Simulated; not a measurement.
# NpAs, r2SCAN: a self-consistent calculation at fixed positions

Program: an electronic-structure code (development build), plane waves with its own PAW datasets. The cell matches entry 1540223 of the Crystallography Open Database, at 1.011 times its volume per atom.

## Input

Lengths are in Å, energies in eV and positions fractional. Keys for the starting density, mixing and convergence are left out.

```yaml
crystal:
  lattice:
    - [0.0, 2.921991, 2.921991]
    - [2.921991, 0.0, 2.921991]
    - [2.921991, 2.921991, 0.0]
  atoms:
    - { symbol: Np, position: [0.5, 0.5, 0.5] }
    - { symbol: As, position: [0.0, 0.0, 0.0] }
kpoints:
  mp_grid: { grid: [5, 5, 5], shift: [0.0, 0.0, 0.0] }
magnetization:
  spin_polarized: false
scf:
  occupations: { method: fermi_dirac }
  lower_state_search: standard
hamiltonian:
  pseudopotentials: { kind: paw }
  xc: r2scan
basis:
  ecutwfc: 500
```

## Result

- Free energy: -19437.2031 eV per cell, -9718.6016 eV per atom (its zero depends on the PAW datasets)
- Energy extrapolated to zero smearing: -19437.0600 eV per cell
- Valence electrons: 30
- k-points at the start of the run: 63 (the crystal's symmetry wasn't imposed)
- Spin: not polarised

Electrons near each atom are the smooth valence density's integral over a sphere (radii in Å: Np 1.40, As 1.40). The spheres may overlap, only waves up to 11 Å⁻¹ are summed, and the values aren't ionic charges.

| Atom | Electrons |
|---|---|
| Np 1 | 12.00 |
| As 2 | 14.36 |

Long-wave Fourier components of the smooth valence density, as the integral over the cell of the density times exp(-iG·r), in electrons:

| h k l | d, Å | Re | Im |
|---|---|---|---|
| 0 0 1 | 3.374 | 3.37 | 0.00 |
| 0 1 0 | 3.374 | 3.35 | 0.00 |
| 1 0 0 | 3.374 | 3.37 | 0.00 |
| 1 1 1 | 3.374 | 3.37 | 0.00 |
| 0 1 1 | 2.922 | 16.1 | 0.00 |
| 1 0 1 | 2.922 | 16.1 | 0.00 |
| 1 1 0 | 2.922 | 16.1 | 0.00 |
| 0 1 -1 | 2.066 | 10.5 | 0.00 |
| 1 0 -1 | 2.066 | 10.5 | 0.00 |
| 1 1 2 | 2.066 | 10.5 | 0.00 |
| 1 2 1 | 2.066 | 10.5 | 0.00 |
| 1 -1 0 | 2.066 | 10.5 | 0.00 |
| 2 1 1 | 2.066 | 10.5 | 0.00 |
| 0 1 2 | 1.762 | 4.20 | 0.00 |

This state isn't known to be the ground state.
